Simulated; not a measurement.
# O6Ga2In2, PBE: a self-consistent calculation at fixed positions

Program: an electronic-structure code (development build), plane waves with its own PAW datasets. The cell is strained, with displaced atoms. It was generated, and needn't be a real material.

## Input

Lengths are in Å, energies in eV and positions fractional. Keys for the starting density, mixing and convergence are left out.

```yaml
crystal:
  lattice:
    - [1.690865, 2.912799, 0.019385]
    - [-1.703086, 2.919855, 0.020909]
    - [-0.005543, 0.084616, 12.215541]
  atoms:
    - { symbol: O, position: [0.323734, 0.314448, 0.087693] }
    - { symbol: O, position: [0.676061, 0.666028, 0.586902] }
    - { symbol: O, position: [0.370537, 0.345236, 0.419558] }
    - { symbol: O, position: [0.671688, 0.693528, 0.914275] }
    - { symbol: O, position: [0.987875, 0.022522, 0.248094] }
    - { symbol: O, position: [0.992813, 0.987567, 0.749796] }
    - { symbol: Ga, position: [0.302027, 0.324679, 0.245456] }
    - { symbol: Ga, position: [0.711525, 0.648431, 0.753278] }
    - { symbol: In, position: [0.027116, 0.995696, 0.007786] }
    - { symbol: In, position: [0.99554, 0.977553, 0.502446] }
kpoints:
  mp_grid: { grid: [6, 6, 2], shift: [0.0, 0.5, 0.5] }
magnetization:
  spin_polarized: false
scf:
  occupations: { method: fermi_dirac }
  lower_state_search: "off"
hamiltonian:
  pseudopotentials: { kind: paw }
  xc: pbe
basis:
  ecutwfc: 420
```

## Result

- Free energy: -22167.5954 eV per cell, -2216.7595 eV per atom (its zero depends on the PAW datasets)
- Energy extrapolated to zero smearing: -22167.5953 eV per cell
- Valence electrons: 88
- k-points at the start of the run: 36
- Spin: not polarised

Electrons near each atom are the smooth valence density's integral over a sphere (radii in Å: O 0.95, Ga 1.40, In 1.40). The spheres may overlap, only waves up to 11 Å⁻¹ are summed, and the values aren't ionic charges.

| Atom | Electrons |
|---|---|
| O 1 | 5.75 |
| O 2 | 5.70 |
| O 3 | 5.69 |
| O 4 | 5.68 |
| O 5 | 5.74 |
| O 6 | 5.74 |
| Ga 7 | 12.78 |
| Ga 8 | 12.79 |
| In 9 | 11.58 |
| In 10 | 11.64 |

Long-wave Fourier components of the smooth valence density, as the integral over the cell of the density times exp(-iG·r), in electrons:

| h k l | d, Å | Re | Im |
|---|---|---|---|
| 0 0 1 | 12.215 | 0.52 | -0.24 |
| 0 0 2 | 6.107 | -1.47 | -2.00 |
| 0 0 3 | 4.072 | -2.36 | -0.93 |
| 0 0 4 | 3.054 | 32.2 | -0.91 |
| 0 1 0 | 2.939 | 6.29 | 0.39 |
| 1 0 0 | 2.928 | 9.48 | 0.40 |
| 1 1 0 | 2.916 | 2.45 | 0.63 |
| 0 1 1 | 2.862 | -22.7 | -2.16 |
| 0 1 -1 | 2.852 | 25.0 | 0.39 |
| 1 0 1 | 2.851 | -23.7 | -1.17 |
| 1 1 1 | 2.845 | 17.3 | -3.26 |
| 1 0 -1 | 2.843 | 25.0 | -2.94 |
| 1 1 -1 | 2.828 | -21.7 | -2.21 |
| 0 1 2 | 2.656 | 8.86 | 1.18 |

This state isn't known to be the ground state.
